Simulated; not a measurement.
# Ga2Ag2, PBE: a self-consistent calculation at fixed positions

Program: an electronic-structure code (development build), plane waves with its own PAW datasets. The cell is a slab in vacuum. It was generated, and needn't be a real material.

## Input

Lengths are in Å, energies in eV and positions fractional. Keys for the starting density, mixing and convergence are left out.

```yaml
crystal:
  lattice:
    - [3.052213, 0.0, 0.0]
    - [0.031574, -3.068383, 0.0]
    - [0.0, 0.0, 15.417864]
  atoms:
    - { symbol: Ga, position: [0.549216, 0.515132, 0.053727] }
    - { symbol: Ga, position: [0.726417, 0.501295, 0.257052] }
    - { symbol: Ag, position: [0.956121, 0.058258, 0.14985] }
    - { symbol: Ag, position: [0.993742, 0.017475, 0.367706] }
kpoints:
  mp_grid: { grid: [6, 6, 1], shift: [0.0, 0.5, 0.0] }
magnetization:
  spin_polarized: false
scf:
  occupations: { method: fermi_dirac, width: 0.0996 }
  lower_state_search: "off"
hamiltonian:
  pseudopotentials: { kind: paw }
  xc: pbe
basis:
  ecutwfc: 420
```

## Result

- Free energy: -22744.7119 eV per cell, -5686.1780 eV per atom (its zero depends on the PAW datasets)
- Energy extrapolated to zero smearing: -22744.6837 eV per cell
- Valence electrons: 64
- k-points at the start of the run: 18
- Spin: not polarised

Electrons near each atom are the smooth valence density's integral over a sphere (radii in Å: Ga 1.40, Ag 1.40). The spheres may overlap, only waves up to 11 Å⁻¹ are summed, and the values aren't ionic charges.

| Atom | Electrons |
|---|---|
| Ga 1 | 12.02 |
| Ga 2 | 12.44 |
| Ag 3 | 18.50 |
| Ag 4 | 18.09 |

Long-wave Fourier components of the smooth valence density, as its integral over the cell times exp(-iG·r), in electrons:

| h k l | d, Å | Re | Im |
|---|---|---|---|
| 0 0 1 | 15.418 | 9.89 | -45.8 |
| 0 0 2 | 7.709 | -9.68 | -5.70 |
| 0 0 3 | 5.139 | 4.98 | -13.3 |
| 0 0 4 | 3.854 | -14.0 | -5.93 |
| 0 0 5 | 3.084 | 3.62 | 5.74 |
| 0 1 0 | 3.068 | 6.36 | -5.07 |
| 1 0 0 | 3.052 | 15.0 | 15.9 |
| 0 1 1 | 3.009 | -13.9 | -7.67 |
| 0 1 -1 | 3.009 | -5.24 | 5.81 |
| 1 0 1 | 2.994 | 3.70 | -11.0 |
| 1 0 -1 | 2.994 | -22.4 | 18.7 |
| 0 1 2 | 2.851 | -5.00 | 7.99 |
| 0 1 -2 | 2.851 | -0.38 | -3.87 |
| 1 0 2 | 2.838 | -6.38 | -1.56 |

This state isn't known to be the ground state.
